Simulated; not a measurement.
# Mn2P2Rb2, r2SCAN: a self-consistent calculation at fixed positions

Program: an electronic-structure code (development build), plane waves with its own PAW datasets. The cell is strained, with displaced atoms. It was generated, and needn't be a real material.

## Input

Lengths are in Å, energies in eV and positions fractional. Keys for the starting density, mixing and convergence are left out.

```yaml
crystal:
  lattice:
    - [4.372954, -0.013754, -0.016272]
    - [-0.013754, 4.361856, 0.005093]
    - [-0.030344, 0.009497, 8.149173]
  atoms:
    - { symbol: Mn, position: [0.013643, 0.021346, 0.003564] }
    - { symbol: Mn, position: [0.499295, 0.514263, 0.004915] }
    - { symbol: P, position: [0.994016, 0.516021, 0.173209] }
    - { symbol: P, position: [0.487194, 0.00506, 0.832243] }
    - { symbol: Rb, position: [0.98641, 0.501057, 0.651112] }
    - { symbol: Rb, position: [0.509008, 0.989337, 0.352799] }
kpoints:
  mp_grid: { grid: [4, 4, 3], shift: [0.0, 0.5, 0.5] }
magnetization:
  spin_polarized: false
scf:
  occupations: { method: fermi_dirac }
  lower_state_search: "off"
hamiltonian:
  pseudopotentials: { kind: paw }
  xc: r2scan
basis:
  ecutwfc: 500
```

## Result

- Free energy: -15880.7051 eV per cell, -2646.7842 eV per atom (its zero depends on the PAW datasets)
- Energy extrapolated to zero smearing: -15880.5639 eV per cell
- Valence electrons: 58
- k-points at the start of the run: 24
- Spin: not polarised

Electrons near each atom are the smooth valence density's integral over a sphere (radii in Å: Mn 1.40, P 1.39, Rb 1.40). The spheres may overlap, only waves up to 11 Å⁻¹ are summed, and the values aren't ionic charges.

| Atom | Electrons |
|---|---|
| Mn 1 | 14.17 |
| Mn 2 | 14.17 |
| P 3 | 4.41 |
| P 4 | 4.40 |
| Rb 5 | 7.48 |
| Rb 6 | 7.49 |

Long-wave Fourier components of the smooth valence density, as the integral over the cell of the density times exp(-iG·r), in electrons:

| h k l | d, Å | Re | Im |
|---|---|---|---|
| 0 0 1 | 8.149 | 23.4 | -0.71 |
| 1 0 0 | 4.373 | -0.05 | -0.42 |
| 0 1 0 | 4.362 | -0.06 | 0.11 |
| 0 0 2 | 4.074 | 17.3 | -1.08 |
| 1 0 -1 | 3.865 | -0.14 | -5.48 |
| 0 1 1 | 3.849 | 0.52 | -4.38 |
| 0 1 -1 | 3.842 | -0.65 | 3.02 |
| 1 0 1 | 3.841 | 0.12 | 2.29 |
| 1 -1 0 | 3.098 | 8.61 | 1.14 |
| 1 1 0 | 3.079 | 8.35 | -3.58 |
| 1 0 -2 | 2.992 | -0.57 | 9.50 |
| 0 1 2 | 2.981 | 0.19 | 10.3 |
| 0 1 -2 | 2.974 | 0.31 | -11.4 |
| 1 0 2 | 2.970 | -0.08 | -11.5 |

This state isn't known to be the ground state. Spin polarisation was switched off, and a magnetic state may lie much lower.
